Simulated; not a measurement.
# H6FeReMg, r2SCAN: a self-consistent calculation at fixed positions

Program: an electronic-structure code (development build), plane waves with its own PAW datasets. The cell is a crystal's, with a point defect. It was generated, and needn't be a real material.

## Input

Lengths are in Å, energies in eV and positions fractional. Keys for the starting density, mixing and convergence are left out.

```yaml
crystal:
  lattice:
    - [-0.01429, 3.178389, 3.199601]
    - [3.21831, -0.028545, 3.213856]
    - [3.213907, 3.188241, -0.024141]
  atoms:
    - { symbol: H, position: [0.748247, 0.230286, 0.246634] }
    - { symbol: H, position: [0.236589, 0.757281, 0.258484] }
    - { symbol: H, position: [0.245604, 0.753883, 0.761242] }
    - { symbol: H, position: [0.74676, 0.251433, 0.765653] }
    - { symbol: H, position: [0.249355, 0.243208, 0.753724] }
    - { symbol: H, position: [0.77146, 0.757293, 0.231714] }
    - { symbol: Fe, position: [0.003706, 0.009595, 0.984173] }
    - { symbol: Re, position: [0.246677, 0.261847, 0.239105] }
    - { symbol: Mg, position: [0.755042, 0.755268, 0.748092] }
kpoints:
  mp_grid: { grid: [5, 5, 5], shift: [0.0, 0.5, 0.0] }
magnetization:
  spin_polarized: false
scf:
  occupations: { method: gaussian, width: 0.0298 }
  lower_state_search: "off"
hamiltonian:
  pseudopotentials: { kind: paw }
  xc: r2scan
basis:
  ecutwfc: 500
```

## Result

- Free energy: -17385.8103 eV per cell, -1931.7567 eV per atom (its zero depends on the PAW datasets)
- Energy extrapolated to zero smearing: -17385.8096 eV per cell
- Valence electrons: 47
- k-points at the start of the run: 63
- Spin: not polarised

Electrons near each atom are the smooth valence density's integral over a sphere (radii in Å: H 0.66, Fe 1.40, Re 1.40, Mg 1.40). The spheres may overlap, only waves up to 11 Å⁻¹ are summed, and the values aren't ionic charges.

| Atom | Electrons |
|---|---|
| H 1 | 0.69 |
| H 2 | 0.67 |
| H 3 | 0.70 |
| H 4 | 0.71 |
| H 5 | 0.70 |
| H 6 | 0.69 |
| Fe 7 | 17.07 |
| Re 8 | 13.36 |
| Mg 9 | 8.94 |

Long-wave Fourier components of the smooth valence density, as its integral over the cell times exp(-iG·r), in electrons:

| h k l | d, Å | Re | Im |
|---|---|---|---|
| 0 1 0 | 3.728 | 12.5 | -3.05 |
| 0 0 1 | 3.722 | 13.6 | -0.96 |
| 1 0 0 | 3.706 | 13.4 | -2.56 |
| 1 1 1 | 3.684 | 12.5 | 2.46 |
| 0 1 1 | 3.223 | -2.73 | 0.58 |
| 1 1 0 | 3.219 | -2.73 | 0.17 |
| 1 0 1 | 3.197 | -2.68 | 0.28 |
| 0 1 -1 | 2.282 | 20.1 | -2.54 |
| 1 0 -1 | 2.281 | 20.2 | -1.51 |
| 1 -1 0 | 2.277 | 20.2 | 0.79 |
| 1 2 1 | 2.274 | 20.2 | -1.44 |
| 1 1 2 | 2.263 | 20.1 | 1.44 |
| 2 1 1 | 2.255 | 20.0 | -0.24 |
| 1 1 -1 | 1.947 | 7.66 | -0.13 |

This state isn't known to be the ground state.
